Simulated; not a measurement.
# S4Rb4Mn2, r2SCAN: a self-consistent calculation at fixed positions

Program: an electronic-structure code (development build), plane waves with its own PAW datasets. The cell is a slab in vacuum. It was generated, and needn't be a real material.

## Input

Lengths are in Å, energies in eV and positions fractional. Keys for the starting density, mixing and convergence are left out.

```yaml
crystal:
  lattice:
    - [8.093835, 0.0, 0.0]
    - [2.787608, -7.934732, 0.0]
    - [0.0, 0.0, 20.61915041]
  atoms:
    - { symbol: S, position: [0.005687, 0.799306, 0.5544934] }
    - { symbol: S, position: [0.424852, 0.75152, 0.45021904] }
    - { symbol: S, position: [0.98249, 0.213304, 0.42461252] }
    - { symbol: S, position: [0.411569, 0.356042, 0.5664567] }
    - { symbol: Rb, position: [0.168958, 0.127496, 0.58776187] }
    - { symbol: Rb, position: [0.249594, 0.446932, 0.41223813] }
    - { symbol: Rb, position: [0.647679, 0.062069, 0.45243572] }
    - { symbol: Rb, position: [0.768848, 0.53833, 0.53146643] }
    - { symbol: Mn, position: [0.308248, 0.687824, 0.55404753] }
    - { symbol: Mn, position: [0.115235, 0.899978, 0.44746399] }
kpoints:
  mp_grid: { grid: [3, 3, 1], shift: [0.5, 0.5, 0.0] }
magnetization:
  spin_polarized: false
scf:
  occupations: { method: fermi_dirac }
  lower_state_search: "off"
hamiltonian:
  pseudopotentials: { kind: paw }
  xc: r2scan
efield:
  axis: 3
  dipole_correction: true
basis:
  ecutwfc: 500
```

## Result

- Free energy: -24544.4244 eV per cell, -2454.4424 eV per atom (its zero depends on the PAW datasets)
- Energy extrapolated to zero smearing: -24544.2724 eV per cell
- Valence electrons: 90
- k-points at the start of the run: 5
- Spin: not polarised

Electrons near each atom are the smooth valence density's integral over a sphere (radii in Å: S 1.32, Rb 1.40, Mn 1.40). The spheres may overlap, only waves up to 11 Å⁻¹ are summed, and the values aren't ionic charges.

| Atom | Electrons |
|---|---|
| S 1 | 5.23 |
| S 2 | 5.25 |
| S 3 | 5.16 |
| S 4 | 5.15 |
| Rb 5 | 7.45 |
| Rb 6 | 7.45 |
| Rb 7 | 7.45 |
| Rb 8 | 7.45 |
| Mn 9 | 14.09 |
| Mn 10 | 14.01 |

Long-wave Fourier components of the smooth valence density, as its integral over the cell times exp(-iG·r), in electrons:

| h k l | d, Å | Re | Im |
|---|---|---|---|
| 0 0 1 | 20.619 | -82.0 | -0.85 |
| 0 0 2 | 10.310 | 60.8 | 1.36 |
| 0 1 0 | 7.935 | 3.29 | 12.9 |
| 1 0 0 | 7.636 | 6.96 | -28.0 |
| 0 1 1 | 7.405 | -5.20 | -17.3 |
| 0 1 -1 | 7.405 | -1.09 | -9.44 |
| 1 0 1 | 7.161 | -4.02 | 21.6 |
| 1 0 -1 | 7.161 | -7.89 | 27.4 |
| 0 0 3 | 6.873 | -32.8 | -1.38 |
| 1 1 0 | 6.728 | 25.2 | -0.28 |
| 1 1 1 | 6.396 | -21.6 | -0.03 |
| 1 1 -1 | 6.396 | -25.8 | 0.76 |
| 0 1 2 | 6.288 | 6.49 | 22.4 |
| 0 1 -2 | 6.288 | -1.18 | 5.78 |

This state isn't known to be the ground state.
